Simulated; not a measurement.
# SbS2Li3O6, LDA: a self-consistent calculation at fixed positions

Program: an electronic-structure code (development build), plane waves with its own PAW datasets. The cell is a known structure type with other elements put in, at an estimated volume. It was generated, and needn't be a real material.

## Input

Lengths are in Å, energies in eV and positions fractional. Keys for the starting density, mixing and convergence are left out.

```yaml
crystal:
  lattice:
    - [2.746501, 4.752272, 0.0]
    - [2.746501, -4.752272, 0.0]
    - [1.842288, 0.0, -5.146717]
  atoms:
    - { symbol: Sb, position: [0.0, 0.0, 0.0] }
    - { symbol: S, position: [0.3337, 0.6663, 0.0] }
    - { symbol: S, position: [0.6663, 0.3337, 0.0] }
    - { symbol: Li, position: [0.164, 0.836, 0.5] }
    - { symbol: Li, position: [0.836, 0.164, 0.5] }
    - { symbol: Li, position: [0.5, 0.5, 0.5] }
    - { symbol: O, position: [0.7632, 0.7632, 0.771] }
    - { symbol: O, position: [0.2368, 0.2368, 0.229] }
    - { symbol: O, position: [0.4083, 0.0873, 0.7717] }
    - { symbol: O, position: [0.9127, 0.5917, 0.2283] }
    - { symbol: O, position: [0.5917, 0.9127, 0.2283] }
    - { symbol: O, position: [0.0873, 0.4083, 0.7717] }
kpoints:
  mp_grid: { grid: [4, 4, 4], shift: [0.5, 0.5, 0.0] }
magnetization:
  spin_polarized: false
scf:
  occupations: { method: fermi_dirac, width: 0.0487 }
  lower_state_search: "off"
hamiltonian:
  pseudopotentials: { kind: paw }
  xc: lda
basis:
  ecutwfc: 420
```

## Result

- Free energy: -12004.4643 eV per cell, -1000.3720 eV per atom (its zero depends on the PAW datasets)
- Energy extrapolated to zero smearing: -12004.4332 eV per cell
- Valence electrons: 72
- k-points at the start of the run: 22
- Spin: not polarised

Electrons near each atom are the smooth valence density's integral over a sphere (radii in Å: Sb 1.40, S 1.32, Li 1.40, O 0.95). The spheres may overlap, only waves up to 11 Å⁻¹ are summed, and the values aren't ionic charges.

| Atom | Electrons |
|---|---|
| Sb 1 | 13.41 |
| S 2 | 5.03 |
| S 3 | 5.03 |
| Li 4 | 2.76 |
| Li 5 | 2.76 |
| Li 6 | 2.79 |
| O 7 | 5.55 |
| O 8 | 5.55 |
| O 9 | 5.53 |
| O 10 | 5.53 |
| O 11 | 5.53 |
| O 12 | 5.53 |

Long-wave Fourier components of the smooth valence density, as its integral over the cell times exp(-iG·r), in electrons:

| h k l | d, Å | Re | Im |
|---|---|---|---|
| 0 0 1 | 5.147 | 17.9 | 0.00 |
| 1 -1 0 | 4.752 | 9.09 | 0.00 |
| 0 1 0 | 4.543 | 8.40 | 0.00 |
| 1 0 0 | 4.543 | 8.40 | 0.00 |
| 0 1 1 | 4.053 | 7.79 | 0.00 |
| 1 0 1 | 4.053 | 7.79 | 0.00 |
| 1 -1 1 | 3.491 | 6.74 | 0.00 |
| 1 -1 -1 | 3.491 | 6.74 | 0.00 |
| 0 1 -1 | 2.994 | 5.80 | 0.00 |
| 1 0 -1 | 2.994 | 5.80 | 0.00 |
| 1 1 1 | 2.705 | 2.78 | 0.00 |
| 1 -2 0 | 2.702 | 7.36 | 0.00 |
| 2 -1 0 | 2.702 | 7.36 | 0.00 |
| 0 1 2 | 2.592 | 5.44 | 0.00 |

This state isn't known to be the ground state.
